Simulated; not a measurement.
# SnF2N2H4, PBE: a self-consistent calculation at fixed positions

Program: an electronic-structure code (development build), plane waves with its own PAW datasets. The cell is strained, with displaced atoms. It was generated, and needn't be a real material.

## Input

Lengths are in Å, energies in eV and positions fractional. Keys for the starting density, mixing and convergence are left out.

```yaml
crystal:
  lattice:
    - [0.010983, 3.151915, 0.05785]
    - [5.269174, -1.557883, 0.038961]
    - [1.285193, -0.081793, -4.788606]
  atoms:
    - { symbol: Sn, position: [0.014368, 0.992, 0.011461] }
    - { symbol: F, position: [0.874552, 0.761345, 0.763934] }
    - { symbol: F, position: [0.127841, 0.23865, 0.240801] }
    - { symbol: "N", position: [0.593649, 0.204291, 0.775708] }
    - { symbol: "N", position: [0.397888, 0.782467, 0.239958] }
    - { symbol: H, position: [0.63084, 0.216384, 0.569484] }
    - { symbol: H, position: [0.401264, 0.780402, 0.434042] }
    - { symbol: H, position: [0.703439, 0.392316, 0.774392] }
    - { symbol: H, position: [0.306719, 0.603972, 0.216647] }
kpoints:
  mp_grid: { grid: [6, 4, 4], shift: [0.0, 0.0, 0.5] }
magnetization:
  spin_polarized: false
scf:
  occupations: { method: fermi_dirac }
  lower_state_search: "off"
hamiltonian:
  pseudopotentials: { kind: paw }
  xc: pbe
basis:
  ecutwfc: 420
```

## Result

- Free energy: -8474.8060 eV per cell, -941.6451 eV per atom (its zero depends on the PAW datasets)
- Energy extrapolated to zero smearing: -8474.8060 eV per cell
- Valence electrons: 42
- k-points at the start of the run: 48
- Spin: not polarised

Electrons near each atom are the smooth valence density's integral over a sphere (radii in Å: Sn 1.40, F 0.96, N 1.02, H 0.66). The spheres may overlap, only waves up to 11 Å⁻¹ are summed, and the values aren't ionic charges.

| Atom | Electrons |
|---|---|
| Sn 1 | 13.06 |
| F 2 | 6.76 |
| F 3 | 6.76 |
| N 4 | 5.45 |
| N 5 | 5.54 |
| H 6 | 0.95 |
| H 7 | 1.07 |
| H 8 | 1.01 |
| H 9 | 1.03 |

Long-wave Fourier components of the smooth valence density, as its integral over the cell times exp(-iG·r), in electrons:

| h k l | d, Å | Re | Im |
|---|---|---|---|
| 0 1 0 | 5.112 | 13.3 | 0.62 |
| 0 0 1 | 4.802 | 11.6 | -0.80 |
| 0 1 1 | 4.032 | 6.86 | -0.07 |
| 0 1 -1 | 3.135 | 11.2 | 0.57 |
| 1 0 0 | 3.024 | 8.90 | -0.85 |
| 1 -1 0 | 2.997 | 9.85 | -0.99 |
| 1 -1 -1 | 2.674 | -3.97 | -0.69 |
| 1 0 1 | 2.604 | -4.34 | -0.91 |
| 0 2 0 | 2.556 | -8.97 | 0.26 |
| 0 2 1 | 2.530 | 7.26 | 0.30 |
| 1 0 -1 | 2.516 | 19.0 | 0.03 |
| 1 -1 1 | 2.429 | 18.1 | -1.86 |
| 0 1 2 | 2.415 | 4.78 | -0.54 |
| 0 0 2 | 2.401 | -8.68 | -0.19 |

This state isn't known to be the ground state.
